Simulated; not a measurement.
# Ba2Hg2Ge2Se8, r2SCAN: a self-consistent calculation at fixed positions

Program: an electronic-structure code (development build), plane waves with its own PAW datasets. The cell is a slab in vacuum. It was generated, and needn't be a real material.

## Input

Lengths are in Å, energies in eV and positions fractional. Keys for the starting density, mixing and convergence are left out.

```yaml
crystal:
  lattice:
    - [6.45534, 0.0, 0.0]
    - [0.210063, -11.297734, 0.0]
    - [0.0, 0.0, 21.96658087]
  atoms:
    - { symbol: Ba, position: [0.698001, 0.002342, 0.52396243] }
    - { symbol: Ba, position: [0.66041, 0.473294, 0.53404053] }
    - { symbol: Hg, position: [0.170878, 0.737079, 0.60447269] }
    - { symbol: Hg, position: [0.12283, 0.238235, 0.43876321] }
    - { symbol: Ge, position: [0.109491, 0.728888, 0.45165757] }
    - { symbol: Ge, position: [0.292276, 0.260868, 0.60030311] }
    - { symbol: Se, position: [0.880801, 0.399177, 0.39136134] }
    - { symbol: Se, position: [0.196219, 0.578081, 0.52306706] }
    - { symbol: Se, position: [0.894355, 0.087271, 0.38316438] }
    - { symbol: Se, position: [0.175909, 0.904455, 0.50786014] }
    - { symbol: Se, position: [0.744218, 0.740811, 0.45203838] }
    - { symbol: Se, position: [0.461918, 0.227505, 0.50857656] }
    - { symbol: Se, position: [0.70842, 0.76073, 0.61683562] }
    - { symbol: Se, position: [0.960697, 0.261246, 0.58277943] }
kpoints:
  mp_grid: { grid: [3, 2, 1], shift: [0.0, 0.0, 0.0] }
magnetization:
  spin_polarized: false
scf:
  occupations: { method: fermi_dirac }
hamiltonian:
  pseudopotentials: { kind: paw }
  xc: r2scan
basis:
  ecutwfc: 500
efield:
  axis: 3
  dipole_correction: true
```

## Result

- Free energy: -92019.5710 eV per cell, -6572.8265 eV per atom (its zero depends on the PAW datasets)
- Energy extrapolated to zero smearing: -92019.4219 eV per cell
- Valence electrons: 216
- k-points at the start of the run: 4
- Spin: not polarised

Electrons near each atom are the smooth valence density's integral over a sphere (radii in Å: Ba 1.40, Hg 1.40, Ge 1.40, Se 1.40). The spheres may overlap, only waves up to 11 Å⁻¹ are summed, and the values aren't ionic charges.

| Atom | Electrons |
|---|---|
| Ba 1 | 7.33 |
| Ba 2 | 7.33 |
| Hg 3 | 18.46 |
| Hg 4 | 18.56 |
| Ge 5 | 12.91 |
| Ge 6 | 13.01 |
| Se 7 | 14.73 |
| Se 8 | 15.09 |
| Se 9 | 14.73 |
| Se 10 | 15.00 |
| Se 11 | 14.91 |
| Se 12 | 15.19 |
| Se 13 | 14.75 |
| Se 14 | 15.17 |

Long-wave Fourier components of the smooth valence density, as its integral over the cell times exp(-iG·r), in electrons:

| h k l | d, Å | Re | Im |
|---|---|---|---|
| 0 0 1 | 21.967 | -190 | 9.21 |
| 0 1 0 | 11.298 | -1.61 | -2.83 |
| 0 0 2 | 10.983 | 123 | -13.7 |
| 0 1 1 | 10.047 | -14.9 | -1.88 |
| 0 1 -1 | 10.047 | 18.1 | 5.66 |
| 0 1 2 | 7.875 | 20.5 | 6.76 |
| 0 1 -2 | 7.875 | -22.8 | -4.91 |
| 0 0 3 | 7.322 | -45.5 | 11.3 |
| 1 0 0 | 6.454 | 50.6 | -13.7 |
| 1 0 1 | 6.192 | -26.4 | 1.29 |
| 1 0 -1 | 6.192 | -56.9 | 31.3 |
| 0 1 3 | 6.144 | -11.7 | -10.9 |
| 0 1 -3 | 6.144 | 10.9 | 0.30 |
| 1 1 0 | 5.650 | -4.26 | 1.94 |

This state isn't known to be the ground state.
